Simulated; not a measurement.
# Ti2Cl2O2, a composed functional: a self-consistent calculation at fixed positions

Program: an electronic-structure code (development build), plane waves with its own PAW datasets. The cell matches entry 1538554 of the Crystallography Open Database, at 1.041 times its volume per atom.

## Input

Lengths are in Å, energies in eV and positions fractional. Keys for the starting density, mixing and convergence are left out.

```yaml
crystal:
  lattice:
    - [3.84080154, 0.0, 0.0]
    - [0.0, 3.42530586, 0.0]
    - [0.0, 0.0, 8.13763492]
  atoms:
    - { symbol: Ti, position: [0.0, 0.5, 0.122] }
    - { symbol: Ti, position: [0.5, 0.0, 0.878] }
    - { symbol: Cl, position: [0.0, 0.0, 0.32] }
    - { symbol: Cl, position: [0.5, 0.5, 0.68] }
    - { symbol: O, position: [0.0, 0.0, 0.935] }
    - { symbol: O, position: [0.5, 0.5, 0.065] }
kpoints:
  mp_grid: { grid: [5, 5, 3], shift: [0.0, 0.5, 0.5] }
magnetization:
  spin_polarized: false
scf:
  occupations: { method: fermi_dirac, width: 0.0548 }
  lower_state_search: "off"
hamiltonian:
  pseudopotentials: { kind: paw }
  xc:
    exchange: { pbe: { weight: 1.0, kappa: 0.863, mu: 0.2579 } }
    correlation: lda
basis:
  ecutwfc: 420
```

## Result

- Free energy: -8447.6072 eV per cell, -1407.9345 eV per atom (its zero depends on the PAW datasets)
- Energy extrapolated to zero smearing: -8447.5853 eV per cell
- Valence electrons: 50
- k-points at the start of the run: 18
- Spin: not polarised

Electrons near each atom are the smooth valence density's integral over a sphere (radii in Å: Ti 1.40, Cl 1.28, O 0.95). The spheres may overlap, only waves up to 11 Å⁻¹ are summed, and the values aren't ionic charges.

| Atom | Electrons |
|---|---|
| Ti 1 | 11.23 |
| Ti 2 | 11.23 |
| Cl 3 | 6.33 |
| Cl 4 | 6.33 |
| O 5 | 5.77 |
| O 6 | 5.77 |

Long-wave Fourier components of the smooth valence density, as its integral over the cell times exp(-iG·r), in electrons:

| h k l | d, Å | Re | Im |
|---|---|---|---|
| 0 0 1 | 8.138 | 20.9 | 0.00 |
| 0 0 2 | 4.069 | 1.57 | 0.00 |
| 1 0 1 | 3.473 | 0.00 | -14.9 |
| 1 0 -1 | 3.473 | 0.00 | 14.9 |
| 0 1 1 | 3.157 | 0.00 | 7.22 |
| 0 1 -1 | 3.157 | 0.00 | -7.22 |
| 1 0 2 | 2.793 | 0.00 | -2.61 |
| 1 0 -2 | 2.793 | 0.00 | 2.61 |
| 0 0 3 | 2.712 | -0.21 | 0.00 |
| 0 1 2 | 2.620 | 0.00 | 23.3 |
| 0 1 -2 | 2.620 | 0.00 | -23.3 |
| 1 1 0 | 2.556 | 0.74 | 0.00 |
| 1 -1 0 | 2.556 | 0.74 | 0.00 |
| 1 1 1 | 2.439 | -3.73 | 0.00 |

This state isn't known to be the ground state.
